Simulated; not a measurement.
# B2O6Ba2Na2, r2SCAN: a self-consistent calculation at fixed positions

Program: an electronic-structure code (development build), plane waves with its own PAW datasets. The cell is disordered. It was generated, and needn't be a real material.

## Input

Lengths are in Å, energies in eV and positions fractional. Keys for the starting density, mixing and convergence are left out.

```yaml
crystal:
  lattice:
    - [6.912905, -0.652739, -0.229602]
    - [-0.37278, 5.640333, -0.322749]
    - [0.206786, 0.253008, 4.434898]
  atoms:
    - { symbol: B, position: [0.80485, 0.226857, 0.575374] }
    - { symbol: B, position: [0.170374, 0.073939, 0.560426] }
    - { symbol: O, position: [0.600004, 0.000127, 0.605006] }
    - { symbol: O, position: [0.002002, 0.160823, 0.83488] }
    - { symbol: Ba, position: [0.492943, 0.567962, 0.448252] }
    - { symbol: Ba, position: [0.386732, 0.059702, 0.054165] }
    - { symbol: O, position: [0.706341, 0.362322, 0.898461] }
    - { symbol: O, position: [0.023652, 0.925416, 0.055531] }
    - { symbol: O, position: [0.801847, 0.896799, 0.193044] }
    - { symbol: O, position: [0.647367, 0.800581, 0.920382] }
    - { symbol: Na, position: [0.170509, 0.522394, 0.953628] }
    - { symbol: Na, position: [0.912873, 0.753126, 0.621152] }
kpoints:
  mp_grid: { grid: [3, 3, 4], shift: [0.5, 0.5, 0.0] }
magnetization:
  spin_polarized: false
scf:
  occupations: { method: fermi_dirac }
  lower_state_search: "off"
hamiltonian:
  pseudopotentials: { kind: paw }
  xc: r2scan
basis:
  ecutwfc: 500
```

## Result

- Free energy: -18615.5038 eV per cell, -1551.2920 eV per atom (its zero depends on the PAW datasets)
- Energy extrapolated to zero smearing: -18615.4599 eV per cell
- Valence electrons: 80
- k-points at the start of the run: 19
- Spin: not polarised

Electrons near each atom are the smooth valence density's integral over a sphere (radii in Å: B 1.15, O 0.95, Ba 1.40, Na 1.40). The spheres may overlap, only waves up to 11 Å⁻¹ are summed, and the values aren't ionic charges.

| Atom | Electrons |
|---|---|
| B 1 | 2.41 |
| B 2 | 2.41 |
| O 3 | 5.61 |
| O 4 | 5.55 |
| Ba 5 | 7.44 |
| Ba 6 | 7.55 |
| O 7 | 5.55 |
| O 8 | 5.53 |
| O 9 | 5.45 |
| O 10 | 5.53 |
| Na 11 | 8.32 |
| Na 12 | 8.57 |

Long-wave Fourier components of the smooth valence density, as its integral over the cell times exp(-iG·r), in electrons:

| h k l | d, Å | Re | Im |
|---|---|---|---|
| 1 0 0 | 6.861 | 2.79 | 9.77 |
| 0 1 0 | 5.591 | 10.8 | 8.06 |
| 1 -1 0 | 4.712 | 9.12 | 3.75 |
| 0 0 1 | 4.447 | 12.0 | 12.0 |
| 1 1 0 | 4.035 | -3.22 | 8.23 |
| 1 0 1 | 3.744 | 1.26 | -0.35 |
| 1 0 -1 | 3.719 | 10.1 | -10.0 |
| 0 1 -1 | 3.484 | -1.92 | -1.02 |
| 0 1 1 | 3.477 | 3.28 | -5.90 |
| 2 0 0 | 3.430 | 3.72 | -5.82 |
| 1 -1 1 | 3.245 | -3.50 | -1.38 |
| 1 -1 -1 | 3.223 | -1.43 | 7.44 |
| 2 -1 0 | 3.153 | 9.27 | 1.55 |
| 1 1 1 | 2.993 | 1.94 | -3.19 |

This state isn't known to be the ground state.
